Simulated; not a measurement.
# Cu4Sr2O6, PBE +U: a self-consistent calculation at fixed positions

Program: an electronic-structure code (development build), plane waves with its own PAW datasets. The cell matches entry 4124614 of the Crystallography Open Database, at 0.998 times its volume per atom.

## Input

Lengths are in Å, energies in eV and positions fractional. Keys for the starting density, mixing and convergence are left out.

```yaml
crystal:
  lattice:
    - [3.88099337, 0.0, 0.0]
    - [0.0, 10.61389175, 0.0]
    - [0.0, 0.0, 3.27715226]
  atoms:
    - { symbol: Cu, position: [0.75, 0.0711, 0.2456], spin: 1.0 }
    - { symbol: Cu, position: [0.75, 0.4289, 0.2456], spin: -1.0 }
    - { symbol: Cu, position: [0.25, 0.9289, 0.7544], spin: 1.0 }
    - { symbol: Cu, position: [0.25, 0.5711, 0.7544], spin: -1.0 }
    - { symbol: Sr, position: [0.25, 0.25, 0.753] }
    - { symbol: Sr, position: [0.75, 0.75, 0.247] }
    - { symbol: O, position: [0.25, 0.0698, 0.24] }
    - { symbol: O, position: [0.25, 0.4302, 0.24] }
    - { symbol: O, position: [0.75, 0.9302, 0.76] }
    - { symbol: O, position: [0.75, 0.5698, 0.76] }
    - { symbol: O, position: [0.75, 0.25, 0.5095] }
    - { symbol: O, position: [0.25, 0.75, 0.4905] }
kpoints:
  mp_grid: { grid: [5, 2, 6], shift: [0.0, 0.5, 0.5] }
magnetization:
  spin_polarized: true
scf:
  occupations: { method: fermi_dirac }
hamiltonian:
  pseudopotentials: { kind: paw }
  xc: pbe
  hubbard:
    projectors: all-electron-ortho-atomic
    sites: [{ species: Cu, l: d, u_eff: 5.4 }]
total_charge: -2
basis:
  ecutwfc: 420
```

## Result

- Free energy: -36963.0891 eV per cell, -3080.2574 eV per atom (its zero depends on the PAW datasets)
- Energy extrapolated to zero smearing: -36963.0329 eV per cell
- Valence electrons: 134
- k-points at the start of the run: 18
- Spin: collinear
- Total spin moment of the cell: about 0.0 μB

Electrons near each atom are the smooth valence density's integral over a sphere (radii in Å: Cu 1.40, Sr 1.40, O 0.95). The spheres may overlap, only waves up to 11 Å⁻¹ are summed, and the values aren't ionic charges. The spin moments are the program's own, from other spheres that don't overlap.

| Atom | Electrons | Spin moment, μB |
|---|---|---|
| Cu 1 | 19.08 | -0.17 |
| Cu 2 | 19.08 | 0.17 |
| Cu 3 | 19.08 | -0.17 |
| Cu 4 | 19.08 | 0.17 |
| Sr 5 | 8.70 | 0.00 |
| Sr 6 | 8.70 | 0.00 |
| O 7 | 5.74 | -0.09 |
| O 8 | 5.74 | 0.09 |
| O 9 | 5.74 | -0.09 |
| O 10 | 5.74 | 0.09 |
| O 11 | 5.81 | 0.00 |
| O 12 | 5.81 | 0.00 |

Long-wave Fourier components of the smooth valence density, as its integral over the cell times exp(-iG·r), in electrons:

| h k l | d, Å | Re | Im |
|---|---|---|---|
| 0 2 0 | 5.307 | 31.2 | 0.00 |
| 1 1 0 | 3.645 | 17.2 | 0.00 |
| 1 -1 0 | 3.645 | -17.2 | 0.00 |
| 0 0 1 | 3.277 | -6.46 | 0.00 |
| 0 1 1 | 3.131 | -23.0 | 0.00 |
| 0 1 -1 | 3.131 | 23.0 | 0.00 |
| 0 2 1 | 2.788 | 10.1 | 0.00 |
| 0 2 -1 | 2.788 | 10.1 | 0.00 |
| 0 4 0 | 2.654 | 1.51 | 0.00 |
| 1 3 0 | 2.615 | 37.0 | 0.00 |
| 1 -3 0 | 2.615 | -37.0 | 0.00 |
| 1 0 1 | 2.504 | 44.5 | 0.00 |
| 1 0 -1 | 2.504 | -44.5 | 0.00 |
| 1 1 1 | 2.437 | -7.63 | 0.00 |

This state isn't known to be the ground state.
